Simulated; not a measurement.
# Ge4Cu2Fe4, r2SCAN: a self-consistent calculation at fixed positions

Program: an electronic-structure code (development build), plane waves with its own PAW datasets. The cell is a slab in vacuum. It was generated, and needn't be a real material.

## Input

Lengths are in Å, energies in eV and positions fractional. Keys for the starting density, mixing and convergence are left out.

```yaml
crystal:
  lattice:
    - [4.038848, 0.0, 0.0]
    - [-0.005969, 5.066841, 0.0]
    - [0.0, 0.0, 22.93819208]
  atoms:
    - { symbol: Ge, position: [0.491121, 0.751365, 0.62245291] }
    - { symbol: Ge, position: [0.414291, 0.254728, 0.42937295] }
    - { symbol: Cu, position: [0.950914, 0.970692, 0.3813159] }
    - { symbol: Cu, position: [0.984817, 0.4457, 0.37056103] }
    - { symbol: Fe, position: [0.528623, 0.798932, 0.41477374] }
    - { symbol: Fe, position: [0.477448, 0.28874, 0.62943897] }
    - { symbol: Fe, position: [0.524177, 0.956, 0.5225681] }
    - { symbol: Fe, position: [0.535458, 0.52188, 0.52734226] }
    - { symbol: Ge, position: [0.935065, 0.708719, 0.48028231] }
    - { symbol: Ge, position: [0.953565, 0.219204, 0.56411574] }
kpoints:
  mp_grid: { grid: [5, 4, 1], shift: [0.5, 0.5, 0.0] }
magnetization:
  spin_polarized: false
scf:
  occupations: { method: fermi_dirac }
  lower_state_search: "off"
hamiltonian:
  pseudopotentials: { kind: paw }
  xc: r2scan
efield:
  axis: 3
  dipole_correction: true
basis:
  ecutwfc: 500
```

## Result

- Free energy: -48407.3561 eV per cell, -4840.7356 eV per atom (its zero depends on the PAW datasets)
- Energy extrapolated to zero smearing: -48407.1341 eV per cell
- Valence electrons: 158
- k-points at the start of the run: 10
- Spin: not polarised

Electrons near each atom are the smooth valence density's integral over a sphere (radii in Å: Ge 1.40, Cu 1.40, Fe 1.40). The spheres may overlap, only waves up to 11 Å⁻¹ are summed, and the values aren't ionic charges.

| Atom | Electrons |
|---|---|
| Ge 1 | 12.84 |
| Ge 2 | 12.97 |
| Cu 3 | 18.83 |
| Cu 4 | 18.35 |
| Fe 5 | 16.01 |
| Fe 6 | 15.44 |
| Fe 7 | 16.00 |
| Fe 8 | 16.11 |
| Ge 9 | 13.36 |
| Ge 10 | 12.97 |

Long-wave Fourier components of the smooth valence density, as its integral over the cell times exp(-iG·r), in electrons:

| h k l | d, Å | Re | Im |
|---|---|---|---|
| 0 0 1 | 22.938 | -132 | -10.7 |
| 0 0 2 | 11.469 | 68.2 | 16.1 |
| 0 0 3 | 7.646 | -0.92 | -13.1 |
| 0 0 4 | 5.734 | -37.9 | 2.44 |
| 0 1 0 | 5.067 | 0.18 | 2.89 |
| 0 1 1 | 4.948 | 5.20 | -8.04 |
| 0 1 -1 | 4.948 | -7.42 | -1.36 |
| 0 1 2 | 4.635 | -8.20 | 14.7 |
| 0 1 -2 | 4.635 | 13.5 | 3.01 |
| 0 0 5 | 4.588 | 36.7 | 11.8 |
| 0 1 3 | 4.224 | 10.3 | -19.2 |
| 0 1 -3 | 4.224 | -14.8 | -5.99 |
| 1 0 0 | 4.039 | -20.0 | 13.3 |
| 1 0 1 | 3.978 | 23.2 | -41.6 |

This state isn't known to be the ground state.
